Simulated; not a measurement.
# CH4, r2SCAN: a self-consistent calculation at fixed positions

Program: an electronic-structure code (development build), plane waves with its own PAW datasets. The system is an isolated atom, molecule or cluster in a periodic box.

## Input

Lengths are in Å, energies in eV and positions fractional. Keys for the starting density, mixing and convergence are left out.

```yaml
crystal:
  lattice:
    - [12.706697, 0.0, 0.0]
    - [0.0, 12.796542, 0.0]
    - [0.0, 0.0, 12.593124]
  atoms:
    - { symbol: C, position: [0.496640119, 0.492441822, 0.528616163] }
    - { symbol: H, position: [0.474447337, 0.565569616, 0.551891892] }
    - { symbol: H, position: [0.437502103, 0.434430384, 0.531272614] }
    - { symbol: H, position: [0.51297896, 0.508412172, 0.441447787] }
    - { symbol: H, position: [0.562497897, 0.471425133, 0.558552213] }
kpoints:
  mp_grid: { grid: [1, 1, 1], shift: [0.0, 0.0, 0.0] }
magnetization:
  spin_polarized: false
scf:
  occupations: { method: fermi_dirac }
  lower_state_search: "off"
hamiltonian:
  pseudopotentials: { kind: paw }
  xc: r2scan
basis:
  ecutwfc: 500
```

## Result

- Free energy: -316.1080 eV per cell, -63.2216 eV per atom (its zero depends on the PAW datasets)
- Energy extrapolated to zero smearing: -316.1080 eV per cell
- Valence electrons: 8
- k-points at the start of the run: 1
- Spin: not polarised

Electrons near each atom are the smooth valence density's integral over a sphere (radii in Å: C 1.06, H 0.66). The spheres may overlap, only waves up to 11 Å⁻¹ are summed, and the values aren't ionic charges.

| Atom | Electrons |
|---|---|
| C 1 | 4.83 |
| H 2 | 0.97 |
| H 3 | 0.91 |
| H 4 | 0.83 |
| H 5 | 1.06 |

Long-wave Fourier components of the smooth valence density, as its integral over the cell times exp(-iG·r), in electrons:

| h k l | d, Å | Re | Im |
|---|---|---|---|
| 0 1 0 | 12.796 | -7.62 | -0.31 |
| 1 0 0 | 12.707 | -7.63 | -0.16 |
| 0 0 1 | 12.593 | -7.52 | 1.20 |
| 1 1 0 | 9.017 | 7.25 | 0.40 |
| 1 -1 0 | 9.017 | 7.30 | -0.14 |
| 0 1 1 | 8.976 | 7.22 | -0.82 |
| 0 1 -1 | 8.976 | 7.10 | 1.43 |
| 1 0 1 | 8.945 | 7.21 | -0.96 |
| 1 0 -1 | 8.945 | 7.14 | 1.29 |
| 1 1 1 | 7.331 | -6.89 | 0.68 |
| 1 1 -1 | 7.331 | -6.73 | -1.47 |
| 1 -1 1 | 7.331 | -6.84 | 1.18 |
| 1 -1 -1 | 7.331 | -6.89 | -0.91 |
| 0 2 0 | 6.398 | 6.58 | 0.56 |

This state isn't known to be the ground state.
